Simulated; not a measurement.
# RhGe, r2SCAN: a self-consistent calculation at fixed positions

Program: an electronic-structure code (development build), plane waves with its own PAW datasets. The system is an isolated atom, molecule or cluster in a periodic box.

## Input

Lengths are in Å, energies in eV and positions fractional. Keys for the starting density, mixing and convergence are left out.

```yaml
crystal:
  lattice:
    - [13.590337, 0.0, 0.0]
    - [0.0, 10.889903, 0.0]
    - [0.0, 0.0, 9.282168]
  atoms:
    - { symbol: Rh, position: [0.281362, 0.823939, 0.43801] }
    - { symbol: Ge, position: [0.469145, 0.649783, 0.483397] }
kpoints:
  mp_grid: { grid: [1, 1, 1], shift: [0.0, 0.0, 0.0] }
magnetization:
  spin_polarized: false
scf:
  occupations: { method: fermi_dirac }
  lower_state_search: "off"
hamiltonian:
  pseudopotentials: { kind: paw }
  xc: r2scan
basis:
  ecutwfc: 500
```

## Result

- Free energy: -10708.9721 eV per cell, -5354.4861 eV per atom (its zero depends on the PAW datasets)
- Energy extrapolated to zero smearing: -10708.7888 eV per cell
- Valence electrons: 31
- k-points at the start of the run: 1
- Spin: not polarised

Electrons near each atom are the smooth valence density's integral over a sphere (radii in Å: Rh 1.40, Ge 1.40). The spheres may overlap, only waves up to 11 Å⁻¹ are summed, and the values aren't ionic charges.

| Atom | Electrons |
|---|---|
| Rh 1 | 15.73 |
| Ge 2 | 12.28 |

Long-wave Fourier components of the smooth valence density, as its integral over the cell times exp(-iG·r), in electrons:

| h k l | d, Å | Re | Im |
|---|---|---|---|
| 1 0 0 | 13.590 | -16.7 | -18.9 |
| 0 1 0 | 10.890 | -0.60 | 25.5 |
| 0 0 1 | 9.282 | -28.1 | -7.49 |
| 1 1 0 | 8.498 | 22.2 | -18.7 |
| 1 -1 0 | 8.498 | -10.0 | 7.76 |
| 1 0 1 | 7.665 | 9.42 | 19.3 |
| 1 0 -1 | 7.665 | 21.7 | 14.2 |
| 0 1 1 | 7.064 | 7.45 | -25.0 |
| 0 1 -1 | 7.064 | -5.26 | -21.3 |
| 2 0 0 | 6.795 | -2.52 | 10.9 |
| 1 1 1 | 6.268 | -24.6 | 11.6 |
| 1 1 -1 | 6.268 | -15.8 | 22.6 |
| 1 -1 1 | 6.268 | 8.10 | -2.62 |
| 1 -1 -1 | 6.268 | 8.64 | -12.7 |

This state isn't known to be the ground state.
